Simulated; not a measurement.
# PbNiAs6, PBE: a self-consistent calculation at fixed positions

Program: an electronic-structure code (development build), plane waves with its own PAW datasets. The cell is a known structure type with other elements put in, at an estimated volume. It was generated, and needn't be a real material.

## Input

Lengths are in Å, energies in eV and positions fractional. Keys for the starting density, mixing and convergence are left out.

```yaml
crystal:
  lattice:
    - [3.051919, 5.286076, 0.0]
    - [-3.051919, 5.286076, 0.0]
    - [0.0, -3.524047, 5.467293]
  atoms:
    - { symbol: Pb, position: [0.5, 0.5, 0.5] }
    - { symbol: Ni, position: [0.0, 0.0, 0.0] }
    - { symbol: As, position: [0.239, 0.619, 0.76] }
    - { symbol: As, position: [0.902, 0.239, 0.76] }
    - { symbol: As, position: [0.619, 0.902, 0.76] }
    - { symbol: As, position: [0.761, 0.381, 0.24] }
    - { symbol: As, position: [0.098, 0.761, 0.24] }
    - { symbol: As, position: [0.381, 0.098, 0.24] }
kpoints:
  mp_grid: { grid: [4, 4, 4], shift: [0.0, 0.0, 0.0] }
magnetization:
  spin_polarized: false
scf:
  occupations: { method: gaussian, width: 0.0668 }
  lower_state_search: "off"
hamiltonian:
  pseudopotentials: { kind: paw }
  xc: pbe
basis:
  ecutwfc: 420
```

## Result

- Free energy: -46875.1298 eV per cell, -5859.3912 eV per atom (its zero depends on the PAW datasets)
- Energy extrapolated to zero smearing: -46875.1209 eV per cell
- Valence electrons: 122
- k-points at the start of the run: 14
- Spin: not polarised

Electrons near each atom are the smooth valence density's integral over a sphere (radii in Å: Pb 1.40, Ni 1.38, As 1.40). The spheres may overlap, only waves up to 11 Å⁻¹ are summed, and the values aren't ionic charges.

| Atom | Electrons |
|---|---|
| Pb 1 | 12.68 |
| Ni 2 | 18.37 |
| As 3 | 13.93 |
| As 4 | 13.93 |
| As 5 | 13.93 |
| As 6 | 13.93 |
| As 7 | 13.93 |
| As 8 | 13.93 |

Long-wave Fourier components of the smooth valence density, as its integral over the cell times exp(-iG·r), in electrons:

| h k l | d, Å | Re | Im |
|---|---|---|---|
| 0 0 1 | 5.467 | 10.1 | 0.00 |
| 0 1 0 | 5.031 | 9.18 | 0.00 |
| 1 0 0 | 5.031 | 9.18 | 0.00 |
| 1 1 -1 | 5.031 | 9.18 | 0.00 |
| 1 1 0 | 4.443 | 32.2 | 0.00 |
| 0 1 -1 | 4.443 | 32.2 | 0.00 |
| 1 0 -1 | 4.443 | 32.2 | 0.00 |
| 0 1 1 | 3.240 | 16.9 | 0.00 |
| 1 0 1 | 3.240 | 16.9 | 0.00 |
| 1 1 -2 | 3.240 | 16.9 | 0.00 |
| 1 2 -1 | 3.052 | -8.01 | 0.00 |
| 1 -1 0 | 3.052 | -8.01 | 0.00 |
| 2 1 -1 | 3.052 | -8.01 | 0.00 |
| 0 1 -2 | 2.787 | 3.99 | 0.00 |

This state isn't known to be the ground state.
